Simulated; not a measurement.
# ZrK2B2N6, r2SCAN: a self-consistent calculation at fixed positions

Program: an electronic-structure code (development build), plane waves with its own PAW datasets. The cell is a known structure type with other elements put in, then strained and with its atoms displaced. It was generated, and needn't be a real material.

## Input

Lengths are in Å, energies in eV and positions fractional. Keys for the starting density, mixing and convergence are left out.

```yaml
crystal:
  lattice:
    - [2.954138, 4.798141, 0.027916]
    - [-2.602834, 4.595315, -0.080365]
    - [0.002581, -3.164622, 5.931826]
  atoms:
    - { symbol: Zr, position: [0.010265, 0.979755, 0.986841] }
    - { symbol: K, position: [0.209717, 0.214831, 0.643634] }
    - { symbol: K, position: [0.799014, 0.789091, 0.367457] }
    - { symbol: B, position: [0.394274, 0.410107, 0.194561] }
    - { symbol: B, position: [0.594075, 0.608528, 0.777136] }
    - { symbol: "N", position: [0.267629, 0.253033, 0.233399] }
    - { symbol: "N", position: [0.706892, 0.24771, 0.20183] }
    - { symbol: "N", position: [0.230959, 0.71589, 0.1976] }
    - { symbol: "N", position: [0.300309, 0.749297, 0.770485] }
    - { symbol: "N", position: [0.758195, 0.727273, 0.789083] }
    - { symbol: "N", position: [0.760892, 0.295567, 0.778367] }
kpoints:
  mp_grid: { grid: [4, 4, 3], shift: [0.5, 0.0, 0.0] }
magnetization:
  spin_polarized: false
scf:
  occupations: { method: fermi_dirac, width: 0.1239 }
  lower_state_search: "off"
hamiltonian:
  pseudopotentials: { kind: paw }
  xc: r2scan
basis:
  ecutwfc: 500
```

## Result

- Free energy: -9902.5034 eV per cell, -900.2276 eV per atom (its zero depends on the PAW datasets)
- Energy extrapolated to zero smearing: -9902.3048 eV per cell
- Valence electrons: 66
- k-points at the start of the run: 24
- Spin: not polarised

Electrons near each atom are the smooth valence density's integral over a sphere (radii in Å: Zr 1.40, K 1.40, B 1.15, N 1.02). The spheres may overlap, only waves up to 11 Å⁻¹ are summed, and the values aren't ionic charges.

| Atom | Electrons |
|---|---|
| Zr 1 | 10.37 |
| K 2 | 7.89 |
| K 3 | 7.87 |
| B 4 | 4.28 |
| B 5 | 4.93 |
| N 6 | 4.79 |
| N 7 | 4.76 |
| N 8 | 4.98 |
| N 9 | 4.90 |
| N 10 | 5.06 |
| N 11 | 4.82 |

Long-wave Fourier components of the smooth valence density, as its integral over the cell times exp(-iG·r), in electrons:

| h k l | d, Å | Re | Im |
|---|---|---|---|
| 0 0 1 | 5.910 | 6.95 | 1.46 |
| 1 0 0 | 4.789 | 7.16 | -0.74 |
| 1 1 -1 | 4.546 | 3.70 | 0.20 |
| 0 1 0 | 4.430 | 5.35 | 1.32 |
| 1 0 -1 | 4.259 | 5.64 | -0.89 |
| 0 1 -1 | 4.168 | 5.67 | 1.33 |
| 1 1 0 | 4.121 | 5.47 | 0.88 |
| 1 0 1 | 3.346 | 2.73 | 0.26 |
| 1 1 -2 | 3.242 | 3.34 | 3.32 |
| 0 1 1 | 3.137 | 2.42 | 0.61 |
| 0 0 2 | 2.955 | -16.1 | -0.33 |
| 0 1 -2 | 2.870 | 20.4 | 0.04 |
| 1 0 -2 | 2.841 | 20.4 | -1.13 |
| 2 1 -1 | 2.812 | 11.3 | -0.39 |

This state isn't known to be the ground state.
